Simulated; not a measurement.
# SiBaAs2O8, PBE: a self-consistent calculation at fixed positions

Program: an electronic-structure code (development build), plane waves with its own PAW datasets. The cell is a known structure type with other elements put in, at an estimated volume. It was generated, and needn't be a real material.

## Input

Lengths are in Å, energies in eV and positions fractional. Keys for the starting density, mixing and convergence are left out.

```yaml
crystal:
  lattice:
    - [4.029834, 2.567337, 0.0]
    - [4.029834, -2.567337, 0.0]
    - [0.67394, 0.0, -7.775079]
  atoms:
    - { symbol: Si, position: [0.0, 0.0, 0.0] }
    - { symbol: Ba, position: [0.0, 0.0, 0.5] }
    - { symbol: As, position: [0.36962, 0.36962, 0.80495] }
    - { symbol: As, position: [0.63038, 0.63038, 0.19505] }
    - { symbol: O, position: [0.2314, 0.2314, 0.9527] }
    - { symbol: O, position: [0.7686, 0.7686, 0.0473] }
    - { symbol: O, position: [0.3175, 0.3175, 0.6172] }
    - { symbol: O, position: [0.6825, 0.6825, 0.3828] }
    - { symbol: O, position: [0.7288, 0.2294, 0.826] }
    - { symbol: O, position: [0.7706, 0.2712, 0.174] }
    - { symbol: O, position: [0.2712, 0.7706, 0.174] }
    - { symbol: O, position: [0.2294, 0.7288, 0.826] }
kpoints:
  mp_grid: { grid: [4, 4, 3], shift: [0.0, 0.0, 0.5] }
magnetization:
  spin_polarized: false
scf:
  occupations: { method: gaussian, width: 0.0106 }
  lower_state_search: "off"
hamiltonian:
  pseudopotentials: { kind: paw }
  xc: pbe
basis:
  ecutwfc: 420
```

## Result

- Free energy: -20836.1057 eV per cell, -1736.3421 eV per atom (its zero depends on the PAW datasets)
- Energy extrapolated to zero smearing: -20836.1057 eV per cell
- Valence electrons: 92
- k-points at the start of the run: 17
- Spin: not polarised

Electrons near each atom are the smooth valence density's integral over a sphere (radii in Å: Si 1.40, Ba 1.40, As 1.40, O 0.95). The spheres may overlap, only waves up to 11 Å⁻¹ are summed, and the values aren't ionic charges.

| Atom | Electrons |
|---|---|
| Si 1 | 4.78 |
| Ba 2 | 7.32 |
| As 3 | 19.12 |
| As 4 | 19.12 |
| O 5 | 6.07 |
| O 6 | 6.07 |
| O 7 | 5.94 |
| O 8 | 5.94 |
| O 9 | 6.01 |
| O 10 | 6.01 |
| O 11 | 6.01 |
| O 12 | 6.01 |

Long-wave Fourier components of the smooth valence density, as its integral over the cell times exp(-iG·r), in electrons:

| h k l | d, Å | Re | Im |
|---|---|---|---|
| 0 0 1 | 7.775 | 17.3 | 0.00 |
| 0 1 0 | 4.326 | -11.8 | 0.00 |
| 1 0 0 | 4.326 | -11.8 | 0.00 |
| 1 1 0 | 4.015 | 8.23 | 0.00 |
| 0 0 2 | 3.888 | -13.0 | 0.00 |
| 0 1 1 | 3.857 | 20.3 | 0.00 |
| 1 0 1 | 3.857 | 20.3 | 0.00 |
| 0 1 -1 | 3.708 | -28.5 | 0.00 |
| 1 0 -1 | 3.708 | -28.5 | 0.00 |
| 1 1 1 | 3.700 | -29.0 | 0.00 |
| 1 1 -1 | 3.448 | 29.3 | 0.00 |
| 0 1 2 | 2.961 | 20.6 | 0.00 |
| 1 0 2 | 2.961 | 20.6 | 0.00 |
| 1 1 2 | 2.922 | -20.9 | 0.00 |

This state isn't known to be the ground state.
